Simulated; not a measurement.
# Yb2Cr2O8, PBE: a self-consistent calculation at fixed positions

Program: an electronic-structure code (development build), plane waves with its own PAW datasets. The cell is strained, with displaced atoms. It was generated, and needn't be a real material.

## Input

Lengths are in Å, energies in eV and positions fractional. Keys for the starting density, mixing and convergence are left out.

```yaml
crystal:
  lattice:
    - [-3.819004, 3.64963, 3.187901]
    - [3.751102, -3.672961, 3.137291]
    - [3.453503, 3.30746, -3.214391]
  atoms:
    - { symbol: Yb, position: [0.991648, 0.98853, 0.00078] }
    - { symbol: Yb, position: [0.747753, 0.241141, 0.508382] }
    - { symbol: Cr, position: [0.494393, 0.497435, 0.008066] }
    - { symbol: Cr, position: [0.242598, 0.747235, 0.506491] }
    - { symbol: O, position: [0.513562, 0.326136, 0.181666] }
    - { symbol: O, position: [0.080254, 0.391501, 0.313601] }
    - { symbol: O, position: [0.155504, 0.334481, 0.823933] }
    - { symbol: O, position: [0.08062, 0.753625, 0.68234] }
    - { symbol: O, position: [0.238171, 0.916133, 0.321013] }
    - { symbol: O, position: [0.646576, 0.482672, 0.802764] }
    - { symbol: O, position: [0.601652, 0.937695, 0.684528] }
    - { symbol: O, position: [0.678091, 0.856654, 0.173084] }
kpoints:
  mp_grid: { grid: [4, 4, 4], shift: [0.5, 0.0, 0.5] }
magnetization:
  spin_polarized: false
scf:
  occupations: { method: fermi_dirac }
  lower_state_search: "off"
hamiltonian:
  pseudopotentials: { kind: paw }
  xc: pbe
basis:
  ecutwfc: 420
```

## Result

- Free energy: -38894.4007 eV per cell, -3241.2001 eV per atom (its zero depends on the PAW datasets)
- Energy extrapolated to zero smearing: -38894.2173 eV per cell
- Valence electrons: 124
- k-points at the start of the run: 32
- Spin: not polarised

Electrons near each atom are the smooth valence density's integral over a sphere (radii in Å: Yb 1.40, Cr 1.40, O 0.95). The spheres may overlap, only waves up to 11 Å⁻¹ are summed, and the values aren't ionic charges.

| Atom | Electrons |
|---|---|
| Yb 1 | 22.07 |
| Yb 2 | 22.08 |
| Cr 3 | 16.57 |
| Cr 4 | 16.43 |
| O 5 | 5.75 |
| O 6 | 5.68 |
| O 7 | 5.80 |
| O 8 | 5.75 |
| O 9 | 5.74 |
| O 10 | 5.67 |
| O 11 | 5.75 |
| O 12 | 5.71 |

Long-wave Fourier components of the smooth valence density, as its integral over the cell times exp(-iG·r), in electrons:

| h k l | d, Å | Re | Im |
|---|---|---|---|
| 1 -1 0 | 5.263 | -0.15 | 0.46 |
| 1 0 -1 | 4.797 | 6.86 | -5.55 |
| 0 0 1 | 4.746 | 0.14 | 1.09 |
| 0 1 0 | 4.693 | 7.76 | -6.30 |
| 0 1 -1 | 4.693 | 5.53 | 7.94 |
| 1 0 0 | 4.650 | 6.25 | 6.97 |
| 1 -1 -1 | 3.587 | 63.2 | 2.43 |
| 1 -1 1 | 3.465 | 62.4 | -1.59 |
| 1 1 -1 | 3.162 | 0.35 | 0.33 |
| 2 -1 -1 | 2.965 | -0.12 | 0.57 |
| 1 -2 0 | 2.926 | -3.23 | -0.97 |
| 2 -1 0 | 2.895 | -1.41 | 0.94 |
| 1 -2 1 | 2.892 | 2.42 | -2.76 |
| 1 0 -2 | 2.779 | -1.45 | -0.19 |

This state isn't known to be the ground state.
